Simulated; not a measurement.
# Cl6V2B2, PBE: a self-consistent calculation at fixed positions

Program: an electronic-structure code (development build), plane waves with its own PAW datasets. The cell is a known structure type with other elements put in, then strained and with its atoms displaced. It was generated, and needn't be a real material.

## Input

Lengths are in Å, energies in eV and positions fractional. Keys for the starting density, mixing and convergence are left out.

```yaml
crystal:
  lattice:
    - [3.132503, 5.416635, 0.009014]
    - [-3.056806, 5.372931, -0.091853]
    - [-2.976458, 1.726342, 6.373187]
  atoms:
    - { symbol: Cl, position: [0.939889, 0.482141, 0.762821] }
    - { symbol: Cl, position: [0.549453, 0.206981, 0.763551] }
    - { symbol: Cl, position: [0.243496, 0.814293, 0.729945] }
    - { symbol: Cl, position: [0.020581, 0.519801, 0.238892] }
    - { symbol: Cl, position: [0.431566, 0.77856, 0.275122] }
    - { symbol: Cl, position: [0.747595, 0.1931, 0.26968] }
    - { symbol: V, position: [0.008503, 0.987285, 0.013858] }
    - { symbol: V, position: [0.522755, 0.96796, 0.497507] }
    - { symbol: B, position: [0.260821, 0.490492, 0.768517] }
    - { symbol: B, position: [0.732621, 0.539905, 0.274519] }
kpoints:
  mp_grid: { grid: [4, 4, 3], shift: [0.0, 0.5, 0.0] }
magnetization:
  spin_polarized: false
scf:
  occupations: { method: fermi_dirac }
  lower_state_search: "off"
hamiltonian:
  pseudopotentials: { kind: paw }
  xc: pbe
basis:
  ecutwfc: 420
```

## Result

- Free energy: -12609.6535 eV per cell, -1260.9653 eV per atom (its zero depends on the PAW datasets)
- Energy extrapolated to zero smearing: -12609.3774 eV per cell
- Valence electrons: 74
- k-points at the start of the run: 24
- Spin: not polarised

Electrons near each atom are the smooth valence density's integral over a sphere (radii in Å: Cl 1.28, V 1.40, B 1.15). The spheres may overlap, only waves up to 11 Å⁻¹ are summed, and the values aren't ionic charges.

| Atom | Electrons |
|---|---|
| Cl 1 | 6.22 |
| Cl 2 | 6.34 |
| Cl 3 | 6.30 |
| Cl 4 | 6.35 |
| Cl 5 | 6.45 |
| Cl 6 | 6.21 |
| V 7 | 11.74 |
| V 8 | 11.75 |
| B 9 | 2.99 |
| B 10 | 3.22 |

Long-wave Fourier components of the smooth valence density, as its integral over the cell times exp(-iG·r), in electrons:

| h k l | d, Å | Re | Im |
|---|---|---|---|
| 0 0 1 | 6.434 | -1.14 | -1.14 |
| 1 0 0 | 5.229 | 0.22 | 1.77 |
| 1 1 0 | 5.216 | 1.42 | -1.33 |
| 0 1 1 | 5.094 | 1.37 | -3.24 |
| 0 1 0 | 4.741 | 12.5 | 3.37 |
| 1 1 1 | 4.677 | 12.1 | 1.54 |
| 1 0 -1 | 4.672 | 13.7 | -1.14 |
| 1 0 1 | 3.636 | 26.0 | -2.76 |
| 1 1 -1 | 3.625 | 22.3 | 3.21 |
| 0 1 2 | 3.516 | 25.8 | 0.53 |
| 0 0 2 | 3.217 | -7.01 | 1.40 |
| 0 1 -1 | 3.182 | -2.48 | -1.52 |
| 2 1 0 | 3.129 | 8.06 | -3.21 |
| 1 1 2 | 3.116 | -0.53 | -1.40 |

This state isn't known to be the ground state.
